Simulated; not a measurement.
# Ca2H2I2, a composed functional: a self-consistent calculation at fixed positions

Program: an electronic-structure code (development build), plane waves with its own PAW datasets. The cell is strained, with displaced atoms. It was generated, and needn't be a real material.

## Input

Lengths are in Å, energies in eV and positions fractional. Keys for the starting density, mixing and convergence are left out.

```yaml
crystal:
  lattice:
    - [4.04318, 0.033467, 0.073008]
    - [0.033467, 4.066641, -0.083579]
    - [0.160345, -0.183563, 8.912717]
  atoms:
    - { symbol: Ca, position: [0.001355, 0.482208, 0.164956] }
    - { symbol: Ca, position: [0.467186, 0.970801, 0.838284] }
    - { symbol: H, position: [0.991469, 0.008874, 0.992853] }
    - { symbol: H, position: [0.514345, 0.528394, 0.013281] }
    - { symbol: I, position: [0.988538, 0.458495, 0.680018] }
    - { symbol: I, position: [0.51954, 0.947976, 0.306429] }
kpoints:
  mp_grid: { grid: [5, 5, 2], shift: [0.5, 0.5, 0.0] }
magnetization:
  spin_polarized: false
scf:
  occupations: { method: fermi_dirac, width: 0.0637 }
  lower_state_search: "off"
hamiltonian:
  pseudopotentials: { kind: paw }
  xc: { exchange: { slater: 0.37, pbe: 0.63 }, correlation: pbe }
basis:
  ecutwfc: 420
```

## Result

- Free energy: -18487.1828 eV per cell, -3081.1971 eV per atom (its zero depends on the PAW datasets)
- Energy extrapolated to zero smearing: -18487.1828 eV per cell
- Valence electrons: 56
- k-points at the start of the run: 26
- Spin: not polarised

Electrons near each atom are the smooth valence density's integral over a sphere (radii in Å: Ca 1.40, H 0.66, I 1.40). The spheres may overlap, only waves up to 11 Å⁻¹ are summed, and the values aren't ionic charges.

| Atom | Electrons |
|---|---|
| Ca 1 | 8.42 |
| Ca 2 | 8.37 |
| H 3 | 0.61 |
| H 4 | 0.60 |
| I 5 | 15.14 |
| I 6 | 15.17 |

Long-wave Fourier components of the smooth valence density, as its integral over the cell times exp(-iG·r), in electrons:

| h k l | d, Å | Re | Im |
|---|---|---|---|
| 0 0 1 | 8.903 | -0.83 | -0.66 |
| 0 0 2 | 4.451 | -23.1 | -1.51 |
| 0 1 0 | 4.064 | -0.31 | 1.41 |
| 1 0 0 | 4.041 | 0.22 | 1.11 |
| 0 1 -1 | 3.756 | -3.74 | 10.3 |
| 1 0 1 | 3.731 | 0.73 | 9.50 |
| 0 1 1 | 3.640 | 5.76 | -9.43 |
| 1 0 -1 | 3.630 | -2.63 | -12.3 |
| 0 1 -2 | 3.065 | 4.87 | -25.1 |
| 1 0 2 | 3.048 | 1.70 | -25.1 |
| 0 0 3 | 2.967 | 8.72 | 2.63 |
| 0 1 2 | 2.941 | -6.24 | 22.5 |
| 1 0 -2 | 2.939 | 0.19 | 22.7 |
| 1 1 0 | 2.891 | -27.7 | -7.98 |

This state isn't known to be the ground state.
